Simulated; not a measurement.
# Hf4Sn4, a composed functional: a self-consistent calculation at fixed positions

Program: an electronic-structure code (development build), plane waves with its own PAW datasets. The cell is a crystal's, with a point defect. It was generated, and needn't be a real material.

## Input

Lengths are in Å, energies in eV and positions fractional. Keys for the starting density, mixing and convergence are left out.

```yaml
crystal:
  lattice:
    - [5.65549, 0.024906, -0.008058]
    - [0.024906, 5.669491, 0.004046]
    - [-0.008058, 0.004046, 5.655774]
  atoms:
    - { symbol: Hf, position: [0.847792, 0.843724, 0.855992] }
    - { symbol: Sn, position: [0.631191, 0.16266, 0.345542] }
    - { symbol: Sn, position: [0.360629, 0.664698, 0.138052] }
    - { symbol: Sn, position: [0.172153, 0.333028, 0.660788] }
    - { symbol: Hf, position: [0.133569, 0.130597, 0.140008] }
    - { symbol: Sn, position: [0.356238, 0.833467, 0.6615] }
    - { symbol: Hf, position: [0.654368, 0.361734, 0.866069] }
    - { symbol: Hf, position: [0.838161, 0.644962, 0.344214] }
kpoints:
  mp_grid: { grid: [3, 3, 3], shift: [0.5, 0.5, 0.0] }
magnetization:
  spin_polarized: false
scf:
  occupations: { method: fermi_dirac, width: 0.0489 }
  lower_state_search: "off"
hamiltonian:
  pseudopotentials: { kind: paw }
  xc: { exchange: pbe, correlation: none }
basis:
  ecutwfc: 420
```

## Result

- Free energy: -86214.6100 eV per cell, -10776.8262 eV per atom (its zero depends on the PAW datasets)
- Energy extrapolated to zero smearing: -86214.5826 eV per cell
- Valence electrons: 160
- k-points at the start of the run: 14
- Spin: not polarised

Electrons near each atom are the smooth valence density's integral over a sphere (radii in Å: Hf 1.40, Sn 1.40). The spheres may overlap, only waves up to 11 Å⁻¹ are summed, and the values aren't ionic charges.

| Atom | Electrons |
|---|---|
| Hf 1 | 24.08 |
| Sn 2 | 12.44 |
| Sn 3 | 12.48 |
| Sn 4 | 12.41 |
| Hf 5 | 23.97 |
| Sn 6 | 12.39 |
| Hf 7 | 24.01 |
| Hf 8 | 23.94 |

Long-wave Fourier components of the smooth valence density, as its integral over the cell times exp(-iG·r), in electrons:

| h k l | d, Å | Re | Im |
|---|---|---|---|
| 0 1 0 | 5.669 | -0.41 | 2.88 |
| 0 0 1 | 5.656 | 19.7 | -0.32 |
| 1 0 0 | 5.655 | 10.3 | 20.0 |
| 1 1 0 | 4.022 | -2.76 | -6.41 |
| 0 1 1 | 4.007 | 7.41 | -9.45 |
| 1 0 -1 | 4.005 | 11.2 | 11.3 |
| 0 1 -1 | 4.001 | 8.08 | -6.16 |
| 1 0 1 | 3.993 | -5.65 | -7.47 |
| 1 -1 0 | 3.986 | 24.5 | -22.1 |
| 1 1 -1 | 3.279 | 39.6 | -14.3 |
| 1 1 1 | 3.276 | 9.36 | 8.75 |
| 1 -1 -1 | 3.263 | 24.8 | 1.63 |
| 1 -1 1 | 3.254 | 17.8 | -3.69 |
| 0 2 0 | 2.835 | -29.5 | -1.18 |

This state isn't known to be the ground state.
